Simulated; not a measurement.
# O4CdMgOs, PBE with spin-orbit coupling: a self-consistent calculation at fixed positions

Program: an electronic-structure code (development build), plane waves with its own PAW datasets. The cell is a crystal's, with a point defect. It was generated, and needn't be a real material.

## Input

Lengths are in Å, energies in eV and positions fractional. Keys for the starting density, mixing and convergence are left out.

```yaml
crystal:
  lattice:
    - [-0.000196, -2.02426, 3.273284]
    - [1.193315, -1.635143, -3.273337]
    - [6.207259, 2.2e-05, -0.000357]
  atoms:
    - { symbol: O, position: [0.658682, 0.313391, 0.051476] }
    - { symbol: O, position: [0.358905, 0.742139, 0.926509] }
    - { symbol: Cd, position: [0.489693, 0.981918, 0.501821] }
    - { symbol: Mg, position: [0.997875, 0.019141, 0.006886] }
    - { symbol: O, position: [0.907817, 0.810509, 0.333397] }
    - { symbol: O, position: [0.082872, 0.206857, 0.652603] }
    - { symbol: Os, position: [0.167372, 0.469731, 0.237378], spin: 2, spin_axis: [1.0, 0.0, -6.0e-05] }
kpoints:
  mp_grid: { grid: [6, 6, 3], shift: [0.0, 0.0, 0.5] }
magnetization:
  noncollinear: true
  spin_orbit: true
scf:
  occupations: { method: gaussian, width: 0.0405 }
hamiltonian:
  pseudopotentials: { kind: paw_fr }
  xc: pbe
total_charge: 1
basis:
  ecutwfc: 420
```

## Result

- Free energy: -23870.4591 eV per cell, -3410.0656 eV per atom (its zero depends on the PAW datasets)
- Energy extrapolated to zero smearing: -23870.4574 eV per cell
- Valence electrons: 69
- k-points at the start of the run: 108
- Spin: spinor wavefunctions
- Total spin moment of the cell: about (0.8, 0.2, 0.1) μB

Electrons near each atom are the smooth valence density's integral over a sphere (radii in Å: O 0.95, Cd 1.40, Mg 1.40, Os 1.40). The spheres may overlap, only waves up to 11 Å⁻¹ are summed, and the values aren't ionic charges. The spin moments are the program's own, under a smooth weight round each atom that overlaps its neighbours', so an atom can show some of a neighbour's spin and they needn't add up to the total.

| Atom | Electrons | Spin moment (x, y, z), μB |
|---|---|---|
| O 1 | 5.51 | 0.05, 0.03, -0.02 |
| O 2 | 5.63 | 0.26, 0.06, 0.03 |
| Cd 3 | 18.78 | 0.04, 0.01, 0.00 |
| Mg 4 | 9.93 | 0.02, 0.01, 0.00 |
| O 5 | 5.64 | 0.05, 0.01, 0.00 |
| O 6 | 5.47 | 0.15, 0.03, 0.02 |
| Os 7 | 15.03 | 0.29, 0.08, 0.02 |

Long-wave Fourier components of the smooth valence density, as its integral over the cell times exp(-iG·r), in electrons:

| h k l | d, Å | Re | Im |
|---|---|---|---|
| 0 0 1 | 5.796 | -3.53 | -12.9 |
| 1 0 0 | 3.274 | 0.55 | -8.53 |
| 0 1 1 | 3.274 | -8.92 | 7.10 |
| 1 -1 0 | 3.273 | -8.90 | 10.6 |
| 0 1 0 | 3.112 | 12.7 | -0.94 |
| 1 -1 -1 | 3.112 | 10.2 | -1.69 |
| 1 0 1 | 3.112 | 11.1 | -4.61 |
| 0 0 2 | 2.898 | 13.9 | -1.83 |
| 1 0 -1 | 2.645 | 11.9 | 5.53 |
| 0 1 2 | 2.645 | 11.3 | 2.44 |
| 1 -1 1 | 2.645 | 11.4 | 0.71 |
| 1 -1 -2 | 2.406 | -10.1 | -4.92 |
| 0 1 -1 | 2.406 | -10.0 | -8.21 |
| 1 0 2 | 2.406 | -14.2 | 3.65 |

This state isn't known to be the ground state.
